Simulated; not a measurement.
# SrBi2O6, PBEsol with spin-orbit coupling: a self-consistent calculation at fixed positions

Program: an electronic-structure code (development build), plane waves with its own PAW datasets. The cell is strained, with displaced atoms. It was generated, and needn't be a real material.

## Input

Lengths are in Å, energies in eV and positions fractional. Keys for the starting density, mixing and convergence are left out.

```yaml
crystal:
  lattice:
    - [2.563281, 4.49542, 0.041295]
    - [-2.991364, 4.742574, 0.041458]
    - [-0.000157, 0.046048, 5.383548]
  atoms:
    - { symbol: Sr, position: [0.009652, 0.002645, 0.000221] }
    - { symbol: Bi, position: [0.351056, 0.323982, 0.50539] }
    - { symbol: Bi, position: [0.653965, 0.676542, 0.510273] }
    - { symbol: O, position: [0.61763, 0.382376, 0.283807] }
    - { symbol: O, position: [0.989627, 0.626302, 0.286118] }
    - { symbol: O, position: [0.354093, 0.009294, 0.312482] }
    - { symbol: O, position: [0.020651, 0.350735, 0.7223] }
    - { symbol: O, position: [0.354403, 0.605039, 0.700081] }
    - { symbol: O, position: [0.605064, 0.98246, 0.711262] }
kpoints:
  mp_grid: { grid: [4, 4, 4], shift: [0.0, 0.0, 0.0] }
magnetization:
  noncollinear: true
  spin_orbit: true
scf:
  occupations: { method: fermi_dirac }
hamiltonian:
  pseudopotentials: { kind: paw_fr }
  xc: pbesol
basis:
  ecutwfc: 420
```

## Result

- Free energy: -31418.7836 eV per cell, -3490.9760 eV per atom (its zero depends on the PAW datasets)
- Energy extrapolated to zero smearing: -31418.7835 eV per cell
- Valence electrons: 76
- k-points at the start of the run: 36
- Spin: spinor wavefunctions, with every site's spin moment under 0.01 μB

Electrons near each atom are the smooth valence density's integral over a sphere (radii in Å: Sr 1.40, Bi 1.40, O 0.95). The spheres may overlap, only waves up to 11 Å⁻¹ are summed, and the values aren't ionic charges.

| Atom | Electrons |
|---|---|
| Sr 1 | 8.00 |
| Bi 2 | 13.73 |
| Bi 3 | 13.47 |
| O 4 | 5.71 |
| O 5 | 5.66 |
| O 6 | 5.71 |
| O 7 | 5.67 |
| O 8 | 5.78 |
| O 9 | 5.75 |

Long-wave Fourier components of the smooth valence density, as its integral over the cell times exp(-iG·r), in electrons:

| h k l | d, Å | Re | Im |
|---|---|---|---|
| 0 0 1 | 5.383 | -24.5 | 1.26 |
| 0 1 0 | 4.948 | -7.51 | -0.68 |
| 1 1 0 | 4.604 | -8.71 | -0.59 |
| 1 0 0 | 4.566 | -9.73 | -2.19 |
| 0 1 1 | 3.658 | 14.3 | -0.30 |
| 0 1 -1 | 3.628 | 13.8 | -0.60 |
| 1 1 1 | 3.530 | 14.8 | -1.84 |
| 1 0 1 | 3.499 | 18.7 | 0.05 |
| 1 1 -1 | 3.469 | 15.0 | 1.32 |
| 1 0 -1 | 3.466 | 16.4 | 1.60 |
| 1 2 0 | 2.794 | 4.03 | -3.17 |
| 1 -1 0 | 2.769 | 8.44 | -0.42 |
| 0 0 2 | 2.692 | -3.43 | -0.69 |
| 2 1 0 | 2.587 | 6.62 | -1.86 |

This state isn't known to be the ground state.
